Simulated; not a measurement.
# Nb4Re2Al4, LDA: a self-consistent calculation at fixed positions

Program: an electronic-structure code (development build), plane waves with its own PAW datasets. The cell is a known structure type with other elements put in, at an estimated volume. It was generated, and needn't be a real material.

## Input

Lengths are in Å, energies in eV and positions fractional. Keys for the starting density, mixing and convergence are left out.

```yaml
crystal:
  lattice:
    - [6.505096, 0.0, 0.0]
    - [0.0, 6.505096, 0.0]
    - [0.0, 0.0, 3.517252]
  atoms:
    - { symbol: Nb, position: [0.18, 0.68, 0.5] }
    - { symbol: Nb, position: [0.32, 0.18, 0.5] }
    - { symbol: Nb, position: [0.82, 0.32, 0.5] }
    - { symbol: Nb, position: [0.68, 0.82, 0.5] }
    - { symbol: Re, position: [0.0, 0.0, 0.0] }
    - { symbol: Re, position: [0.5, 0.5, 0.0] }
    - { symbol: Al, position: [0.389, 0.889, 0.0] }
    - { symbol: Al, position: [0.111, 0.389, 0.0] }
    - { symbol: Al, position: [0.611, 0.111, 0.0] }
    - { symbol: Al, position: [0.889, 0.611, 0.0] }
kpoints:
  mp_grid: { grid: [3, 3, 5], shift: [0.5, 0.5, 0.0] }
magnetization:
  spin_polarized: false
scf:
  occupations: { method: fermi_dirac }
  lower_state_search: "off"
hamiltonian:
  pseudopotentials: { kind: paw }
  xc: lda
basis:
  ecutwfc: 420
```

## Result

- Free energy: -41036.5782 eV per cell, -4103.6578 eV per atom (its zero depends on the PAW datasets)
- Energy extrapolated to zero smearing: -41036.4643 eV per cell
- Valence electrons: 94
- k-points at the start of the run: 9
- Spin: not polarised

Electrons near each atom are the smooth valence density's integral over a sphere (radii in Å: Nb 1.40, Re 1.40, Al 1.40). The spheres may overlap, only waves up to 11 Å⁻¹ are summed, and the values aren't ionic charges.

| Atom | Electrons |
|---|---|
| Nb 1 | 11.56 |
| Nb 2 | 11.56 |
| Nb 3 | 11.56 |
| Nb 4 | 11.56 |
| Re 5 | 13.66 |
| Re 6 | 13.66 |
| Al 7 | 3.19 |
| Al 8 | 3.19 |
| Al 9 | 3.19 |
| Al 10 | 3.19 |

Long-wave Fourier components of the smooth valence density, as its integral over the cell times exp(-iG·r), in electrons:

| h k l | d, Å | Re | Im |
|---|---|---|---|
| 1 1 0 | 4.600 | 12.1 | 0.00 |
| 1 -1 0 | 4.600 | 12.1 | 0.00 |
| 0 0 1 | 3.517 | -8.81 | 0.00 |
| 0 2 0 | 3.252 | -0.38 | 0.00 |
| 2 0 0 | 3.252 | -0.38 | 0.00 |
| 1 2 0 | 2.909 | -17.0 | 0.00 |
| 1 -2 0 | 2.909 | 17.0 | 0.00 |
| 2 1 0 | 2.909 | 17.0 | 0.00 |
| 2 -1 0 | 2.909 | -17.0 | 0.00 |
| 1 1 1 | 2.794 | 18.7 | 0.00 |
| 1 1 -1 | 2.794 | 18.7 | 0.00 |
| 1 -1 1 | 2.794 | 18.7 | 0.00 |
| 1 -1 -1 | 2.794 | 18.7 | 0.00 |
| 0 2 1 | 2.388 | 25.0 | 0.00 |

This state isn't known to be the ground state.
